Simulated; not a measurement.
# Mg4Pd4Eu4, a composed functional: a self-consistent calculation at fixed positions

Program: an electronic-structure code (development build), plane waves with its own PAW datasets. The cell is strained, with displaced atoms. It was generated, and needn't be a real material.

## Input

Lengths are in Å, energies in eV and positions fractional. Keys for the starting density, mixing and convergence are left out.

```yaml
crystal:
  lattice:
    - [7.474771, -0.049851, 0.029821]
    - [-0.029115, 4.34367, 0.009485]
    - [0.034268, 0.018662, 8.427346]
  atoms:
    - { symbol: Mg, position: [0.147041, 0.238383, 0.058179] }
    - { symbol: Mg, position: [0.373592, 0.744772, 0.576418] }
    - { symbol: Mg, position: [0.637103, 0.28882, 0.444255] }
    - { symbol: Mg, position: [0.873911, 0.744379, 0.938943] }
    - { symbol: Pd, position: [0.281289, 0.227802, 0.380752] }
    - { symbol: Pd, position: [0.231041, 0.757317, 0.874922] }
    - { symbol: Pd, position: [0.769619, 0.263899, 0.104937] }
    - { symbol: Pd, position: [0.725725, 0.755933, 0.621872] }
    - { symbol: Eu, position: [0.036702, 0.232895, 0.663985] }
    - { symbol: Eu, position: [0.462575, 0.755663, 0.173331] }
    - { symbol: Eu, position: [0.52864, 0.242226, 0.82913] }
    - { symbol: Eu, position: [0.959636, 0.741518, 0.313024] }
kpoints:
  mp_grid: { grid: [3, 4, 2], shift: [0.0, 0.5, 0.0] }
magnetization:
  spin_polarized: false
scf:
  occupations: { method: fermi_dirac, width: 0.0168 }
  lower_state_search: standard
hamiltonian:
  pseudopotentials: { kind: paw }
  xc: { exchange: r2scan, correlation: pbesol }
basis:
  ecutwfc: 500
```

## Result

- Free energy: -70831.3805 eV per cell, -5902.6150 eV per atom (its zero depends on the PAW datasets)
- Energy extrapolated to zero smearing: -70831.3677 eV per cell
- Valence electrons: 180
- k-points at the start of the run: 12
- Spin: not polarised

Electrons near each atom are the smooth valence density's integral over a sphere (radii in Å: Mg 1.40, Pd 1.40, Eu 1.40). The spheres may overlap, only waves up to 11 Å⁻¹ are summed, and the values aren't ionic charges.

| Atom | Electrons |
|---|---|
| Mg 1 | 9.05 |
| Mg 2 | 9.07 |
| Mg 3 | 9.05 |
| Mg 4 | 9.07 |
| Pd 5 | 17.35 |
| Pd 6 | 17.40 |
| Pd 7 | 17.37 |
| Pd 8 | 17.38 |
| Eu 9 | 14.67 |
| Eu 10 | 14.68 |
| Eu 11 | 14.70 |
| Eu 12 | 14.68 |

Long-wave Fourier components of the smooth valence density, as its integral over the cell times exp(-iG·r), in electrons:

| h k l | d, Å | Re | Im |
|---|---|---|---|
| 0 0 1 | 8.427 | 1.70 | 1.97 |
| 1 0 0 | 7.474 | -2.44 | -0.74 |
| 1 0 1 | 5.614 | 3.99 | -0.84 |
| 1 0 -1 | 5.569 | 2.92 | 0.67 |
| 0 1 0 | 4.343 | 1.74 | 0.47 |
| 0 0 2 | 4.213 | -0.02 | -2.68 |
| 0 1 1 | 3.868 | -8.06 | 2.65 |
| 0 1 -1 | 3.854 | 8.22 | -1.82 |
| 1 -1 0 | 3.777 | 1.63 | -6.43 |
| 2 0 0 | 3.737 | -14.7 | 3.25 |
| 1 1 0 | 3.734 | -0.20 | -4.64 |
| 1 0 2 | 3.683 | 28.5 | 2.33 |
| 1 0 -2 | 3.658 | -28.2 | 4.18 |
| 1 -1 1 | 3.447 | -27.0 | -1.85 |

This state isn't known to be the ground state.
